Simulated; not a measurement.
# O6Te2, PBE: a self-consistent calculation at fixed positions

Program: an electronic-structure code (development build), plane waves with its own PAW datasets. The cell matches entry 1535876 of the Crystallography Open Database, at 0.963 times its volume per atom.

## Input

Lengths are in Å, energies in eV and positions fractional. Keys for the starting density, mixing and convergence are left out.

```yaml
crystal:
  lattice:
    - [5.11581996, 0.0, 0.0]
    - [2.83031258, 4.26156691, 0.0]
    - [2.83031258, 1.51791711, 3.98207327]
  atoms:
    - { symbol: O, position: [0.85, 0.65, 0.25] }
    - { symbol: O, position: [0.25, 0.85, 0.65] }
    - { symbol: O, position: [0.65, 0.25, 0.85] }
    - { symbol: O, position: [0.15, 0.35, 0.75] }
    - { symbol: O, position: [0.75, 0.15, 0.35] }
    - { symbol: O, position: [0.35, 0.75, 0.15] }
    - { symbol: Te, position: [0.0, 0.0, 0.0] }
    - { symbol: Te, position: [0.5, 0.5, 0.5] }
kpoints:
  mp_grid: { grid: [5, 5, 5], shift: [0.5, 0.5, 0.5] }
magnetization:
  spin_polarized: false
scf:
  occupations: { method: fermi_dirac }
  lower_state_search: "off"
hamiltonian:
  pseudopotentials: { kind: paw }
  xc: pbe
basis:
  ecutwfc: 420
```

## Result

- Free energy: -17353.5623 eV per cell, -2169.1953 eV per atom (its zero depends on the PAW datasets)
- Energy extrapolated to zero smearing: -17353.5623 eV per cell
- Valence electrons: 68
- k-points at the start of the run: 19
- Spin: not polarised

Electrons near each atom are the smooth valence density's integral over a sphere (radii in Å: O 0.95, Te 1.40). The spheres may overlap, only waves up to 11 Å⁻¹ are summed, and the values aren't ionic charges.

| Atom | Electrons |
|---|---|
| O 1 | 5.99 |
| O 2 | 5.99 |
| O 3 | 5.99 |
| O 4 | 5.99 |
| O 5 | 5.99 |
| O 6 | 5.99 |
| Te 7 | 16.32 |
| Te 8 | 16.32 |

Long-wave Fourier components of the smooth valence density, as its integral over the cell times exp(-iG·r), in electrons:

| h k l | d, Å | Re | Im |
|---|---|---|---|
| 1 1 0 | 3.509 | 26.3 | 0.00 |
| 0 1 1 | 3.509 | 26.3 | 0.00 |
| 1 0 1 | 3.509 | 26.3 | 0.00 |
| 1 1 2 | 2.550 | 10.8 | 0.00 |
| 1 2 1 | 2.550 | 10.8 | 0.00 |
| 2 1 1 | 2.550 | 10.8 | 0.00 |
| 0 1 -1 | 2.418 | 5.03 | 0.00 |
| 1 0 -1 | 2.418 | 5.03 | 0.00 |
| 1 -1 0 | 2.418 | 5.03 | 0.00 |
| 2 2 2 | 2.143 | -7.02 | 0.00 |
| 1 0 2 | 2.106 | -14.1 | 0.00 |
| 0 1 2 | 2.106 | 14.1 | 0.00 |
| 2 0 1 | 2.106 | 14.1 | 0.00 |
| 2 1 0 | 2.106 | -14.1 | 0.00 |

This state isn't known to be the ground state.
